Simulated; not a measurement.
# Ni4B2, a composed functional: a self-consistent calculation at fixed positions

Program: an electronic-structure code (development build), plane waves with its own PAW datasets. The cell is a known structure type with other elements put in, then strained and with its atoms displaced. It was generated, and needn't be a real material.

## Input

Lengths are in Å, energies in eV and positions fractional. Keys for the starting density, mixing and convergence are left out.

```yaml
crystal:
  lattice:
    - [4.235402, 0.003502, 0.049745]
    - [0.003827, 4.912598, 0.077375]
    - [0.03297, 0.046928, 2.774585]
  atoms:
    - { symbol: Ni, position: [0.221664, 0.335386, 0.029477] }
    - { symbol: Ni, position: [0.802003, 0.697509, 0.938655] }
    - { symbol: Ni, position: [0.702716, 0.157328, 0.51416] }
    - { symbol: Ni, position: [0.26048, 0.875163, 0.494136] }
    - { symbol: B, position: [0.030411, 0.003434, 0.967214] }
    - { symbol: B, position: [0.481129, 0.49175, 0.514896] }
kpoints:
  mp_grid: { grid: [4, 4, 6], shift: [0.0, 0.0, 0.0] }
magnetization:
  spin_polarized: false
scf:
  occupations: { method: tetrahedron }
  lower_state_search: "off"
hamiltonian:
  pseudopotentials: { kind: paw }
  xc: { exchange: r2scan, correlation: pbe }
basis:
  ecutwfc: 500
```

## Result

- Free energy: -23691.1567 eV per cell, -3948.5261 eV per atom (its zero depends on the PAW datasets)
- Valence electrons: 78
- k-points at the start of the run: 52
- Spin: not polarised

Electrons near each atom are the smooth valence density's integral over a sphere (radii in Å: Ni 1.38, B 1.15). The spheres may overlap, only waves up to 11 Å⁻¹ are summed, and the values aren't ionic charges.

| Atom | Electrons |
|---|---|
| Ni 1 | 18.37 |
| Ni 2 | 18.09 |
| Ni 3 | 18.13 |
| Ni 4 | 18.48 |
| B 5 | 3.94 |
| B 6 | 3.19 |

Long-wave Fourier components of the smooth valence density, as the integral over the cell of the density times exp(-iG·r), in electrons:

| h k l | d, Å | Re | Im |
|---|---|---|---|
| 0 1 0 | 4.911 | 6.83 | -0.85 |
| 1 0 0 | 4.234 | 2.18 | -1.84 |
| 1 1 0 | 3.208 | -5.99 | 5.13 |
| 1 -1 0 | 3.205 | 0.77 | -4.93 |
| 0 0 1 | 2.773 | -1.11 | 3.62 |
| 0 2 0 | 2.455 | -18.4 | 4.36 |
| 0 1 1 | 2.449 | -28.1 | 2.04 |
| 0 1 -1 | 2.381 | -17.8 | 1.87 |
| 1 0 1 | 2.345 | 3.69 | 0.26 |
| 1 0 -1 | 2.295 | 18.8 | -1.45 |
| 1 1 1 | 2.140 | -35.0 | 1.70 |
| 1 2 0 | 2.125 | 34.1 | -5.82 |
| 1 -2 0 | 2.123 | -38.8 | -9.19 |
| 2 0 0 | 2.117 | -37.8 | -1.98 |

This state isn't known to be the ground state. Spin polarisation was switched off, and a magnetic state may lie much lower.
